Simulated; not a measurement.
# Hf2Cd, PBE: a self-consistent calculation at fixed positions

Program: an electronic-structure code (development build), plane waves with its own PAW datasets. The cell is a known structure type with other elements put in, at an estimated volume. It was generated, and needn't be a real material.

## Input

Lengths are in Å, energies in eV and positions fractional. Keys for the starting density, mixing and convergence are left out.

```yaml
crystal:
  lattice:
    - [0.0, 3.401792, 0.0]
    - [3.401792, 0.0, 0.0]
    - [1.700896, 1.700896, -5.974629]
  atoms:
    - { symbol: Hf, position: [0.34, 0.34, 0.32] }
    - { symbol: Hf, position: [0.66, 0.66, 0.68] }
    - { symbol: Cd, position: [0.0, 0.0, 0.0] }
kpoints:
  mp_grid: { grid: [6, 6, 3], shift: [0.0, 0.0, 0.5] }
magnetization:
  spin_polarized: false
scf:
  occupations: { method: fermi_dirac }
  lower_state_search: "off"
hamiltonian:
  pseudopotentials: { kind: paw }
  xc: pbe
basis:
  ecutwfc: 420
```

## Result

- Free energy: -39697.2685 eV per cell, -13232.4228 eV per atom (its zero depends on the PAW datasets)
- Energy extrapolated to zero smearing: -39697.2371 eV per cell
- Valence electrons: 72
- k-points at the start of the run: 34
- Spin: not polarised

Electrons near each atom are the smooth valence density's integral over a sphere (radii in Å: Hf 1.40, Cd 1.40). The spheres may overlap, only waves up to 11 Å⁻¹ are summed, and the values aren't ionic charges.

| Atom | Electrons |
|---|---|
| Hf 1 | 23.79 |
| Hf 2 | 23.79 |
| Cd 3 | 18.92 |

Long-wave Fourier components of the smooth valence density, as its integral over the cell times exp(-iG·r), in electrons:

| h k l | d, Å | Re | Im |
|---|---|---|---|
| 0 0 1 | 5.975 | -1.85 | 0.00 |
| 0 1 0 | 3.272 | -5.32 | 0.00 |
| 0 1 1 | 3.272 | -5.32 | 0.00 |
| 1 0 0 | 3.272 | -5.32 | 0.00 |
| 1 0 1 | 3.272 | -5.32 | 0.00 |
| 0 0 2 | 2.987 | -8.45 | 0.00 |
| 0 1 2 | 2.587 | 42.8 | 0.00 |
| 0 1 -1 | 2.587 | 42.8 | 0.00 |
| 1 0 2 | 2.587 | 42.8 | 0.00 |
| 1 0 -1 | 2.587 | 42.8 | 0.00 |
| 1 1 1 | 2.405 | 40.4 | 0.00 |
| 1 -1 0 | 2.405 | 40.4 | 0.00 |
| 1 1 0 | 2.231 | -1.14 | 0.00 |
| 1 1 2 | 2.231 | -1.15 | 0.00 |

This state isn't known to be the ground state.
